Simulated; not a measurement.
# La2Cu2Si2, HSE06: a self-consistent calculation at fixed positions

Program: an electronic-structure code (development build), plane waves with its own PAW datasets. The cell is strained, with displaced atoms. It was generated, and needn't be a real material.

## Input

Lengths are in Å, energies in eV and positions fractional. Keys for the starting density, mixing and convergence are left out.

```yaml
crystal:
  lattice:
    - [4.291124, -0.043552, 0.013364]
    - [-2.18328, 3.765749, -8.0e-05]
    - [0.025551, 0.014575, 7.888609]
  atoms:
    - { symbol: La, position: [0.971343, 0.044203, 0.010486] }
    - { symbol: La, position: [0.010195, 0.993085, 0.515253] }
    - { symbol: Cu, position: [0.247828, 0.62928, 0.269154] }
    - { symbol: Cu, position: [0.650371, 0.328553, 0.77781] }
    - { symbol: Si, position: [0.362981, 0.623219, 0.780835] }
    - { symbol: Si, position: [0.607873, 0.387148, 0.289975] }
kpoints:
  mp_grid: { grid: [3, 3, 2], shift: [0, 0, 0] }
magnetization:
  spin_polarized: false
scf:
  occupations: { method: fermi_dirac }
hamiltonian:
  pseudopotentials: { kind: paw }
  xc: hse06
basis:
  ecutwfc: 420
```

## Result

The hybrid ran on the mesh above. Its free energy and density were then corrected to a 5×5×3 mesh, by adding the change that a PBE run showed between the two meshes.

- Free energy: -27032.8394 eV per cell, -4505.4732 eV per atom (its zero depends on the PAW datasets)
- Valence electrons: 68
- k-points at the start of the run: 10
- Spin: not polarised

Electrons near each atom are the smooth valence density's integral over a sphere (radii in Å: La 1.40, Cu 1.40, Si 1.40). The spheres may overlap, only waves up to 11 Å⁻¹ are summed, and the values aren't ionic charges.

| Atom | Electrons |
|---|---|
| La 1 | 8.21 |
| La 2 | 8.23 |
| Cu 3 | 18.72 |
| Cu 4 | 18.74 |
| Si 5 | 3.54 |
| Si 6 | 3.45 |

Long-wave Fourier components of the smooth valence density, as the integral over the cell of the density times exp(-iG·r), in electrons:

| h k l | d, Å | Re | Im |
|---|---|---|---|
| 0 0 1 | 7.888 | 0.81 | 0.17 |
| 0 0 2 | 3.944 | -23.0 | 9.32 |
| 1 -1 0 | 3.755 | -7.93 | -1.65 |
| 0 1 0 | 3.743 | -10.5 | -3.66 |
| 1 0 0 | 3.690 | -1.02 | -2.64 |
| 1 -1 1 | 3.396 | 20.7 | 4.13 |
| 0 1 1 | 3.387 | 22.2 | -1.19 |
| 1 -1 -1 | 3.386 | -21.5 | -4.72 |
| 0 1 -1 | 3.377 | -22.4 | -8.22 |
| 1 0 1 | 3.352 | -26.9 | -4.10 |
| 1 0 -1 | 3.333 | 23.8 | 13.4 |
| 1 -1 2 | 2.725 | 24.0 | -1.84 |
| 0 1 2 | 2.720 | 24.6 | -5.22 |
| 1 -1 -2 | 2.715 | 19.4 | 9.11 |

This state isn't known to be the ground state.
